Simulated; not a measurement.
# Pb8O4F4Cl4Hg, r2SCAN: a self-consistent calculation at fixed positions

Program: an electronic-structure code (development build), plane waves with its own PAW datasets. The cell is a crystal's, with a point defect. It was generated, and needn't be a real material.

## Input

Lengths are in Å, energies in eV and positions fractional. Keys for the starting density, mixing and convergence are left out.

```yaml
crystal:
  lattice:
    - [-11.957924, -0.04922, 0.038789]
    - [-0.02461, -5.955424, -0.006794]
    - [-0.008954, 2.98516, 6.458949]
  atoms:
    - { symbol: Pb, position: [0.38391, 0.909109, 0.298887] }
    - { symbol: Pb, position: [0.884944, 0.917924, 0.318951] }
    - { symbol: Pb, position: [0.119802, 0.399514, 0.287328] }
    - { symbol: Pb, position: [0.62284, 0.402668, 0.285615] }
    - { symbol: Pb, position: [0.390962, 0.598068, 0.723391] }
    - { symbol: Pb, position: [0.88003, 0.615965, 0.701168] }
    - { symbol: Pb, position: [0.111532, 0.124655, 0.692208] }
    - { symbol: Pb, position: [0.610945, 0.078691, 0.693799] }
    - { symbol: O, position: [0.988277, 0.27551, 0.515944] }
    - { symbol: O, position: [0.502351, 0.252545, 0.48769] }
    - { symbol: O, position: [0.995962, 0.745839, 0.50733] }
    - { symbol: O, position: [0.503866, 0.768337, 0.500697] }
    - { symbol: F, position: [0.256622, 0.24227, 0.515707] }
    - { symbol: F, position: [0.75929, 0.233656, 0.511202] }
    - { symbol: F, position: [0.241688, 0.757531, 0.48871] }
    - { symbol: F, position: [0.762225, 0.750631, 0.487643] }
    - { symbol: Cl, position: [0.39601, 0.224937, 0.998547] }
    - { symbol: Cl, position: [0.882348, 0.252894, 0.014759] }
    - { symbol: Cl, position: [0.107394, 0.769007, 0.001988] }
    - { symbol: Cl, position: [0.617607, 0.720483, 0.972067] }
    - { symbol: Hg, position: [0.782878, 0.991542, 0.966444] }
kpoints:
  mp_grid: { grid: [2, 4, 3], shift: [0.0, 0.5, 0.0] }
magnetization:
  spin_polarized: false
scf:
  occupations: { method: cold, width: 0.0773 }
  lower_state_search: "off"
hamiltonian:
  pseudopotentials: { kind: paw }
  xc: r2scan
basis:
  ecutwfc: 500
```

## Result

- Free energy: -119045.4990 eV per cell, -5668.8333 eV per atom (its zero depends on the PAW datasets)
- Energy extrapolated to zero smearing: -119045.4995 eV per cell
- Valence electrons: 212
- k-points at the start of the run: 12
- Spin: not polarised

Electrons near each atom are the smooth valence density's integral over a sphere (radii in Å: Pb 1.40, O 0.95, F 0.96, Cl 1.28, Hg 1.40). The spheres may overlap, only waves up to 11 Å⁻¹ are summed, and the values aren't ionic charges.

| Atom | Electrons |
|---|---|
| Pb 1 | 11.78 |
| Pb 2 | 11.89 |
| Pb 3 | 11.73 |
| Pb 4 | 11.77 |
| Pb 5 | 11.74 |
| Pb 6 | 12.00 |
| Pb 7 | 11.79 |
| Pb 8 | 11.89 |
| O 9 | 5.61 |
| O 10 | 5.57 |
| O 11 | 5.59 |
| O 12 | 5.60 |
| F 13 | 6.71 |
| F 14 | 6.71 |
| F 15 | 6.69 |
| F 16 | 6.72 |
| Cl 17 | 6.17 |
| Cl 18 | 7.05 |
| Cl 19 | 6.17 |
| Cl 20 | 6.22 |
| Hg 21 | 19.51 |

Long-wave Fourier components of the smooth valence density, as the integral over the cell of the density times exp(-iG·r), in electrons:

| h k l | d, Å | Re | Im |
|---|---|---|---|
| 1 0 0 | 11.957 | 4.41 | 21.2 |
| 0 0 1 | 6.455 | -35.4 | 4.85 |
| 2 0 0 | 5.979 | -4.95 | 9.14 |
| 1 0 1 | 5.696 | -4.00 | 14.4 |
| 1 0 -1 | 5.665 | 4.48 | 14.3 |
| 0 1 -1 | 5.412 | 13.9 | -2.07 |
| 0 1 0 | 5.403 | 19.5 | 0.34 |
| 1 1 0 | 4.943 | -0.62 | 15.3 |
| 1 1 -1 | 4.940 | 9.41 | 16.9 |
| 1 -1 1 | 4.922 | -2.09 | 18.5 |
| 1 -1 0 | 4.905 | 4.79 | 15.8 |
| 2 0 1 | 4.401 | -11.7 | 3.43 |
| 2 0 -1 | 4.372 | -8.15 | 3.63 |
| 2 1 0 | 4.029 | -37.1 | 8.24 |

This state isn't known to be the ground state.
